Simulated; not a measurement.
# S2O8Mn2, r2SCAN: a self-consistent calculation at fixed positions

Program: an electronic-structure code (development build), plane waves with its own PAW datasets. The cell is strained, with displaced atoms. It was generated, and needn't be a real material.

## Input

Lengths are in Å, energies in eV and positions fractional. Keys for the starting density, mixing and convergence are left out.

```yaml
crystal:
  lattice:
    - [2.607327, 3.811274, 0.050202]
    - [2.802491, -3.93903, -0.080405]
    - [0.039268, -0.11116, -6.909825]
  atoms:
    - { symbol: S, position: [0.383111, 0.64355, 0.74314] }
    - { symbol: S, position: [0.627696, 0.34347, 0.25033] }
    - { symbol: O, position: [0.268673, 0.765408, 0.931124] }
    - { symbol: O, position: [0.734657, 0.251162, 0.450807] }
    - { symbol: O, position: [0.750409, 0.231096, 0.030301] }
    - { symbol: O, position: [0.26302, 0.725703, 0.549487] }
    - { symbol: Mn, position: [0.03654, 0.026368, 0.995688] }
    - { symbol: Mn, position: [0.99112, 0.981393, 0.526739] }
    - { symbol: O, position: [0.747997, 0.786761, 0.756184] }
    - { symbol: O, position: [0.278473, 0.208828, 0.245796] }
    - { symbol: O, position: [0.771203, 0.708581, 0.254098] }
    - { symbol: O, position: [0.187215, 0.262951, 0.764617] }
kpoints:
  mp_grid: { grid: [4, 4, 3], shift: [0.0, 0.0, 0.0] }
magnetization:
  spin_polarized: false
scf:
  occupations: { method: fermi_dirac, width: 0.0823 }
  lower_state_search: "off"
hamiltonian:
  pseudopotentials: { kind: paw }
  xc: r2scan
basis:
  ecutwfc: 500
```

## Result

- Free energy: -14157.2670 eV per cell, -1179.7723 eV per atom (its zero depends on the PAW datasets)
- Energy extrapolated to zero smearing: -14157.1416 eV per cell
- Valence electrons: 90
- k-points at the start of the run: 26
- Spin: not polarised

Electrons near each atom are the smooth valence density's integral over a sphere (radii in Å: S 1.32, O 0.95, Mn 1.40). The spheres may overlap, only waves up to 11 Å⁻¹ are summed, and the values aren't ionic charges.

| Atom | Electrons |
|---|---|
| S 1 | 7.84 |
| S 2 | 7.76 |
| O 3 | 5.78 |
| O 4 | 5.81 |
| O 5 | 5.61 |
| O 6 | 5.86 |
| Mn 7 | 14.73 |
| Mn 8 | 14.36 |
| O 9 | 5.83 |
| O 10 | 5.89 |
| O 11 | 5.69 |
| O 12 | 5.70 |

Long-wave Fourier components of the smooth valence density, as its integral over the cell times exp(-iG·r), in electrons:

| h k l | d, Å | Re | Im |
|---|---|---|---|
| 0 0 1 | 6.907 | 0.67 | 3.94 |
| 0 1 0 | 4.536 | 21.1 | -0.94 |
| 1 0 0 | 4.334 | 19.1 | -1.42 |
| 1 -1 0 | 3.870 | 20.7 | -0.54 |
| 0 1 1 | 3.840 | -9.14 | -1.49 |
| 0 1 -1 | 3.744 | 12.9 | -6.81 |
| 1 0 -1 | 3.688 | -9.36 | -7.20 |
| 1 0 1 | 3.654 | 10.1 | 0.69 |
| 0 0 2 | 3.453 | 12.5 | -0.19 |
| 1 -1 -1 | 3.424 | 13.3 | -1.42 |
| 1 -1 1 | 3.330 | -11.8 | 1.75 |
| 0 1 2 | 2.785 | 21.6 | -3.89 |
| 1 0 -2 | 2.714 | 19.0 | 1.67 |
| 0 1 -2 | 2.712 | 19.6 | 0.65 |

This state isn't known to be the ground state.
